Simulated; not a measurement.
# Cu4Se8K4, a composed functional: a self-consistent calculation at fixed positions

Program: an electronic-structure code (development build), plane waves with its own PAW datasets. The cell is a known structure type with other elements put in, at an estimated volume. It was generated, and needn't be a real material.

## Input

Lengths are in Å, energies in eV and positions fractional. Keys for the starting density, mixing and convergence are left out.

```yaml
crystal:
  lattice:
    - [14.377652, 0.0, 0.0]
    - [0.0, 4.270685, 0.0]
    - [0.0, 0.0, 6.781647]
  atoms:
    - { symbol: Cu, position: [0.4456, 0.25, 0.3921] }
    - { symbol: Cu, position: [0.0544, 0.75, 0.8921] }
    - { symbol: Cu, position: [0.9456, 0.25, 0.1079] }
    - { symbol: Cu, position: [0.5544, 0.75, 0.6079] }
    - { symbol: Se, position: [0.4611, 0.25, 0.7607] }
    - { symbol: Se, position: [0.0389, 0.75, 0.2607] }
    - { symbol: Se, position: [0.9611, 0.25, 0.7393] }
    - { symbol: Se, position: [0.5389, 0.75, 0.2393] }
    - { symbol: Se, position: [0.2917, 0.25, 0.2287] }
    - { symbol: Se, position: [0.2083, 0.75, 0.7287] }
    - { symbol: Se, position: [0.7917, 0.25, 0.2713] }
    - { symbol: Se, position: [0.7083, 0.75, 0.7713] }
    - { symbol: K, position: [0.13466, 0.25, 0.49373] }
    - { symbol: K, position: [0.36534, 0.75, 0.99373] }
    - { symbol: K, position: [0.63466, 0.25, 0.00627] }
    - { symbol: K, position: [0.86534, 0.75, 0.50627] }
kpoints:
  mp_grid: { grid: [2, 4, 3], shift: [0.5, 0.5, 0.0] }
magnetization:
  spin_polarized: false
scf:
  occupations: { method: fermi_dirac }
  lower_state_search: "off"
hamiltonian:
  pseudopotentials: { kind: paw }
  xc: { exchange: r2scan, correlation: pbe }
basis:
  ecutwfc: 500
```

## Result

- Free energy: -76514.7847 eV per cell, -4782.1740 eV per atom (its zero depends on the PAW datasets)
- Energy extrapolated to zero smearing: -76514.3850 eV per cell
- Valence electrons: 240
- k-points at the start of the run: 4
- Spin: not polarised

Electrons near each atom are the smooth valence density's integral over a sphere (radii in Å: Cu 1.40, Se 1.40, K 1.40). The spheres may overlap, only waves up to 11 Å⁻¹ are summed, and the values aren't ionic charges.

| Atom | Electrons |
|---|---|
| Cu 1 | 18.18 |
| Cu 2 | 18.18 |
| Cu 3 | 18.18 |
| Cu 4 | 18.18 |
| Se 5 | 14.96 |
| Se 6 | 14.96 |
| Se 7 | 14.96 |
| Se 8 | 14.96 |
| Se 9 | 14.92 |
| Se 10 | 14.92 |
| Se 11 | 14.92 |
| Se 12 | 14.92 |
| K 13 | 7.98 |
| K 14 | 7.98 |
| K 15 | 7.98 |
| K 16 | 7.98 |

Long-wave Fourier components of the smooth valence density, as its integral over the cell times exp(-iG·r), in electrons:

| h k l | d, Å | Re | Im |
|---|---|---|---|
| 2 0 0 | 7.189 | 52.6 | 0.00 |
| 1 0 1 | 6.134 | 25.9 | 0.00 |
| 1 0 -1 | 6.134 | 25.9 | 0.00 |
| 2 0 1 | 4.933 | 27.4 | 0.00 |
| 2 0 -1 | 4.933 | -27.4 | 0.00 |
| 3 0 1 | 3.914 | 48.3 | 0.00 |
| 3 0 -1 | 3.914 | 48.3 | 0.00 |
| 2 1 0 | 3.672 | 63.5 | 0.00 |
| 2 -1 0 | 3.672 | -63.5 | 0.00 |
| 0 1 1 | 3.614 | -39.6 | 0.00 |
| 0 1 -1 | 3.614 | 39.6 | 0.00 |
| 4 0 0 | 3.594 | 41.0 | 0.00 |
| 1 1 1 | 3.505 | 26.3 | 0.00 |
| 1 1 -1 | 3.505 | 26.3 | 0.00 |

This state isn't known to be the ground state.
